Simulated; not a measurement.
# Mn2Ti4S8, a composed functional: a self-consistent calculation at fixed positions

Program: an electronic-structure code (development build), plane waves with its own PAW datasets. The cell is a known structure type with other elements put in, at an estimated volume. It was generated, and needn't be a real material.

## Input

Lengths are in Å, energies in eV and positions fractional. Keys for the starting density, mixing and convergence are left out.

```yaml
crystal:
  lattice:
    - [0.0, 4.97769466, 4.97769466]
    - [4.97769466, 0.0, 4.97769466]
    - [4.97769466, 4.97769466, 0.0]
  atoms:
    - { symbol: Mn, position: [0.125, 0.125, 0.125] }
    - { symbol: Mn, position: [0.875, 0.875, 0.875] }
    - { symbol: Ti, position: [0.5, 0.5, 0.5] }
    - { symbol: Ti, position: [0.0, 0.5, 0.5] }
    - { symbol: Ti, position: [0.5, 0.5, 0.0] }
    - { symbol: Ti, position: [0.5, 0.0, 0.5] }
    - { symbol: S, position: [0.25525, 0.25525, 0.25525] }
    - { symbol: S, position: [0.26575, 0.74475, 0.74475] }
    - { symbol: S, position: [0.25525, 0.25525, 0.73425] }
    - { symbol: S, position: [0.74475, 0.26575, 0.74475] }
    - { symbol: S, position: [0.73425, 0.25525, 0.25525] }
    - { symbol: S, position: [0.74475, 0.74475, 0.74475] }
    - { symbol: S, position: [0.25525, 0.73425, 0.25525] }
    - { symbol: S, position: [0.74475, 0.74475, 0.26575] }
kpoints:
  mp_grid: { grid: [3, 3, 3], shift: [0.0, 0.0, 0.0] }
magnetization:
  spin_polarized: false
scf:
  occupations: { method: fermi_dirac }
  lower_state_search: "off"
hamiltonian:
  pseudopotentials: { kind: paw }
  xc: { exchange: { b88: 0.55, rpw86: 0.45 }, correlation: pbesol }
basis:
  ecutwfc: 420
```

## Result

- Free energy: -25217.4427 eV per cell, -1801.2459 eV per atom (its zero depends on the PAW datasets)
- Energy extrapolated to zero smearing: -25217.1379 eV per cell
- Valence electrons: 126
- k-points at the start of the run: 4
- Spin: not polarised

Electrons near each atom are the smooth valence density's integral over a sphere (radii in Å: Mn 1.40, Ti 1.40, S 1.32). The spheres may overlap, only waves up to 11 Å⁻¹ are summed, and the values aren't ionic charges.

| Atom | Electrons |
|---|---|
| Mn 1 | 14.78 |
| Mn 2 | 14.78 |
| Ti 3 | 11.10 |
| Ti 4 | 11.10 |
| Ti 5 | 11.10 |
| Ti 6 | 11.10 |
| S 7 | 5.57 |
| S 8 | 5.57 |
| S 9 | 5.57 |
| S 10 | 5.57 |
| S 11 | 5.57 |
| S 12 | 5.57 |
| S 13 | 5.57 |
| S 14 | 5.57 |

Long-wave Fourier components of the smooth valence density, as its integral over the cell times exp(-iG·r), in electrons:

| h k l | d, Å | Re | Im |
|---|---|---|---|
| 0 0 1 | 5.748 | -3.36 | 0.00 |
| 0 1 0 | 5.748 | -3.36 | 0.00 |
| 1 0 0 | 5.748 | -3.36 | 0.00 |
| 1 1 1 | 5.748 | 3.36 | 0.00 |
| 0 1 -1 | 3.520 | 22.7 | 0.00 |
| 1 0 -1 | 3.520 | 22.7 | 0.00 |
| 1 1 2 | 3.520 | -22.7 | 0.00 |
| 1 -1 0 | 3.520 | 22.7 | 0.00 |
| 1 2 1 | 3.520 | -22.7 | 0.00 |
| 2 1 1 | 3.520 | -22.7 | 0.00 |
| 0 1 2 | 3.002 | -28.9 | 0.00 |
| 0 2 1 | 3.002 | -28.9 | 0.00 |
| 1 0 2 | 3.002 | -28.9 | 0.00 |
| 1 1 -1 | 3.002 | 28.9 | 0.00 |

This state isn't known to be the ground state.
